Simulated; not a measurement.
# Mo4Te8, PBE: a self-consistent calculation at fixed positions

Program: an electronic-structure code (development build), plane waves with its own PAW datasets. The cell is strained, with displaced atoms. It was generated, and needn't be a real material.

## Input

Lengths are in Å, energies in eV and positions fractional. Keys for the starting density, mixing and convergence are left out.

```yaml
crystal:
  lattice:
    - [5.207451, 2.957735, -0.017846]
    - [-1.729634, 2.947026, -0.068803]
    - [0.101102, -0.256887, 13.699478]
  atoms:
    - { symbol: Mo, position: [0.186564, 0.524369, 0.248752] }
    - { symbol: Mo, position: [0.687669, 0.006908, 0.255392] }
    - { symbol: Mo, position: [0.345527, 0.047485, 0.756386] }
    - { symbol: Mo, position: [0.840577, 0.512787, 0.748144] }
    - { symbol: Te, position: [0.204509, 0.482915, 0.627814] }
    - { symbol: Te, position: [0.678738, 0.004259, 0.619185] }
    - { symbol: Te, position: [0.352493, 0.000347, 0.134771] }
    - { symbol: Te, position: [0.82033, 0.511705, 0.123828] }
    - { symbol: Te, position: [0.171284, 0.513277, 0.879532] }
    - { symbol: Te, position: [0.653474, 0.025862, 0.882232] }
    - { symbol: Te, position: [0.359153, 0.015646, 0.37546] }
    - { symbol: Te, position: [0.830378, 0.478086, 0.377542] }
kpoints:
  mp_grid: { grid: [3, 5, 2], shift: [0.0, 0.0, 0.0] }
magnetization:
  spin_polarized: false
scf:
  occupations: { method: fermi_dirac }
  lower_state_search: "off"
hamiltonian:
  pseudopotentials: { kind: paw }
  xc: pbe
basis:
  ecutwfc: 420
```

## Result

- Free energy: -75663.8867 eV per cell, -6305.3239 eV per atom (its zero depends on the PAW datasets)
- Energy extrapolated to zero smearing: -75663.8799 eV per cell
- Valence electrons: 184
- k-points at the start of the run: 16
- Spin: not polarised

Electrons near each atom are the smooth valence density's integral over a sphere (radii in Å: Mo 1.40, Te 1.40). The spheres may overlap, only waves up to 11 Å⁻¹ are summed, and the values aren't ionic charges.

| Atom | Electrons |
|---|---|
| Mo 1 | 12.96 |
| Mo 2 | 13.16 |
| Mo 3 | 13.04 |
| Mo 4 | 12.77 |
| Te 5 | 14.34 |
| Te 6 | 14.29 |
| Te 7 | 14.46 |
| Te 8 | 14.31 |
| Te 9 | 14.34 |
| Te 10 | 14.30 |
| Te 11 | 14.36 |
| Te 12 | 14.40 |

Long-wave Fourier components of the smooth valence density, as its integral over the cell times exp(-iG·r), in electrons:

| h k l | d, Å | Re | Im |
|---|---|---|---|
| 0 0 1 | 13.691 | -0.19 | -1.40 |
| 0 0 2 | 6.846 | -47.6 | 1.40 |
| 1 0 0 | 5.988 | -8.00 | 1.43 |
| 1 0 -1 | 5.499 | -2.27 | -1.94 |
| 1 0 1 | 5.473 | 3.38 | 0.23 |
| 0 0 3 | 4.564 | -0.35 | 3.35 |
| 1 0 -2 | 4.521 | 0.30 | 2.98 |
| 1 0 2 | 4.493 | 0.71 | 2.93 |
| 1 0 -3 | 3.641 | -1.92 | 3.28 |
| 1 0 3 | 3.619 | 3.90 | 1.31 |
| 0 0 4 | 3.423 | -47.7 | 3.37 |
| 0 1 0 | 3.415 | -0.20 | -4.84 |
| 0 1 -1 | 3.345 | -3.86 | 4.16 |
| 0 1 1 | 3.282 | 2.35 | 0.87 |

This state isn't known to be the ground state.
